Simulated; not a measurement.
# LaN, PBE with spin-orbit coupling: a self-consistent calculation at fixed positions

Program: an electronic-structure code (development build), plane waves with its own PAW datasets. The cell is a known structure type with other elements put in, then strained and with its atoms displaced. It was generated, and needn't be a real material.

## Input

Lengths are in Å, energies in eV and positions fractional. Keys for the starting density, mixing and convergence are left out.

```yaml
crystal:
  lattice:
    - [0.023209, 2.450027, 2.449552]
    - [2.668881, -0.09796, 2.570722]
    - [2.615121, 2.517436, -0.0442]
  atoms:
    - { symbol: La, position: [0.908829, 0.016845, 0.0437] }
    - { symbol: "N", position: [0.464072, 0.417064, 0.508521] }
kpoints:
  mp_grid: { grid: [6, 6, 6], shift: [0.5, 0.5, 0.0] }
magnetization:
  noncollinear: true
  spin_orbit: true
scf:
  occupations: { method: fermi_dirac }
hamiltonian:
  pseudopotentials: { kind: paw_fr }
  xc: pbe
basis:
  ecutwfc: 420
```

## Result

- Free energy: -6641.7075 eV per cell, -3320.8537 eV per atom (its zero depends on the PAW datasets)
- Energy extrapolated to zero smearing: -6641.7051 eV per cell
- Valence electrons: 16
- k-points at the start of the run: 108
- Spin: spinor wavefunctions, with every site's spin moment under 0.01 μB

Electrons near each atom are the smooth valence density's integral over a sphere (radii in Å: La 1.40, N 1.02). The spheres may overlap, only waves up to 11 Å⁻¹ are summed, and the values aren't ionic charges.

| Atom | Electrons |
|---|---|
| La 1 | 8.46 |
| N 2 | 4.86 |

Long-wave Fourier components of the smooth valence density, as its integral over the cell times exp(-iG·r), in electrons:

| h k l | d, Å | Re | Im |
|---|---|---|---|
| 0 1 0 | 3.067 | 1.07 | -2.27 |
| 0 0 1 | 2.984 | 0.37 | -0.91 |
| 1 1 1 | 2.910 | 1.16 | -1.47 |
| 1 0 0 | 2.876 | -0.13 | 1.30 |
| 0 1 1 | 2.629 | 5.74 | 0.28 |
| 1 0 1 | 2.529 | 5.77 | 1.36 |
| 1 1 0 | 2.527 | 4.79 | 3.38 |
| 1 2 1 | 1.849 | 1.57 | 1.70 |
| 0 1 -1 | 1.849 | 2.42 | 1.11 |
| 1 -1 0 | 1.832 | 2.33 | 0.09 |
| 1 1 2 | 1.813 | 2.19 | 0.91 |
| 1 0 -1 | 1.796 | 2.08 | 1.06 |
| 2 1 1 | 1.732 | 1.36 | 1.62 |
| 0 2 1 | 1.602 | -0.28 | -1.19 |

This state isn't known to be the ground state.
